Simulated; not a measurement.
# O6Pb2IMg, a composed functional +U: a self-consistent calculation at fixed positions

Program: an electronic-structure code (development build), plane waves with its own PAW datasets. The cell is a known structure type with other elements put in, at an estimated volume. It was generated, and needn't be a real material.

## Input

Lengths are in Å, energies in eV and positions fractional. Keys for the starting density, mixing and convergence are left out.

```yaml
crystal:
  lattice:
    - [0.0, 4.128784, 4.128784]
    - [4.128784, 0.0, 4.128784]
    - [4.128784, 4.128784, 0.0]
  atoms:
    - { symbol: O, position: [0.7393, 0.2607, 0.2607] }
    - { symbol: O, position: [0.2607, 0.7393, 0.2607] }
    - { symbol: O, position: [0.2607, 0.7393, 0.7393] }
    - { symbol: O, position: [0.7393, 0.2607, 0.7393] }
    - { symbol: O, position: [0.2607, 0.2607, 0.7393] }
    - { symbol: O, position: [0.7393, 0.7393, 0.2607] }
    - { symbol: Pb, position: [0.25, 0.25, 0.25] }
    - { symbol: Pb, position: [0.75, 0.75, 0.75] }
    - { symbol: I, position: [0.5, 0.5, 0.5] }
    - { symbol: Mg, position: [0.0, 0.0, 0.0] }
kpoints:
  mp_grid: { grid: [4, 4, 4], shift: [0.0, 0.0, 0.0] }
magnetization:
  spin_polarized: false
scf:
  occupations: { method: fermi_dirac }
  lower_state_search: "off"
hamiltonian:
  pseudopotentials: { kind: paw }
  xc:
    exchange: { pbe: { weight: 1.0, kappa: 0.876, mu: 0.2172 } }
    correlation: lda
  hubbard:
    projectors: all-electron-ortho-atomic
    sites: [{ species: I, l: p, u_eff: 4.26 }]
basis:
  ecutwfc: 420
```

## Result

- Free energy: -36957.3743 eV per cell, -3695.7374 eV per atom (its zero depends on the PAW datasets)
- Energy extrapolated to zero smearing: -36957.3338 eV per cell
- Valence electrons: 91
- k-points at the start of the run: 8
- Spin: not polarised

Electrons near each atom are the smooth valence density's integral over a sphere (radii in Å: O 0.95, Pb 1.40, I 1.40, Mg 1.40). The spheres may overlap, only waves up to 11 Å⁻¹ are summed, and the values aren't ionic charges.

| Atom | Electrons |
|---|---|
| O 1 | 5.72 |
| O 2 | 5.72 |
| O 3 | 5.72 |
| O 4 | 5.72 |
| O 5 | 5.72 |
| O 6 | 5.72 |
| Pb 7 | 11.71 |
| Pb 8 | 11.71 |
| I 9 | 15.86 |
| Mg 10 | 9.24 |

Eigenvalues of the Hubbard occupation matrices (for one spin):

- I 9 5p: 0.42 0.42 0.42

Long-wave Fourier components of the smooth valence density, as its integral over the cell times exp(-iG·r), in electrons:

| h k l | d, Å | Re | Im |
|---|---|---|---|
| 0 0 1 | 4.768 | -6.91 | 0.00 |
| 0 1 0 | 4.768 | -6.91 | 0.00 |
| 1 0 0 | 4.768 | -6.91 | 0.00 |
| 1 1 1 | 4.768 | -6.91 | 0.00 |
| 0 1 1 | 4.129 | 11.5 | 0.00 |
| 1 0 1 | 4.129 | 11.5 | 0.00 |
| 1 1 0 | 4.129 | 11.5 | 0.00 |
| 0 1 -1 | 2.920 | 22.2 | 0.00 |
| 1 0 -1 | 2.920 | 22.2 | 0.00 |
| 1 1 2 | 2.920 | 22.2 | 0.00 |
| 1 2 1 | 2.920 | 22.2 | 0.00 |
| 1 -1 0 | 2.920 | 22.2 | 0.00 |
| 2 1 1 | 2.920 | 22.2 | 0.00 |
| 0 1 2 | 2.490 | -1.31 | 0.00 |

This state isn't known to be the ground state.
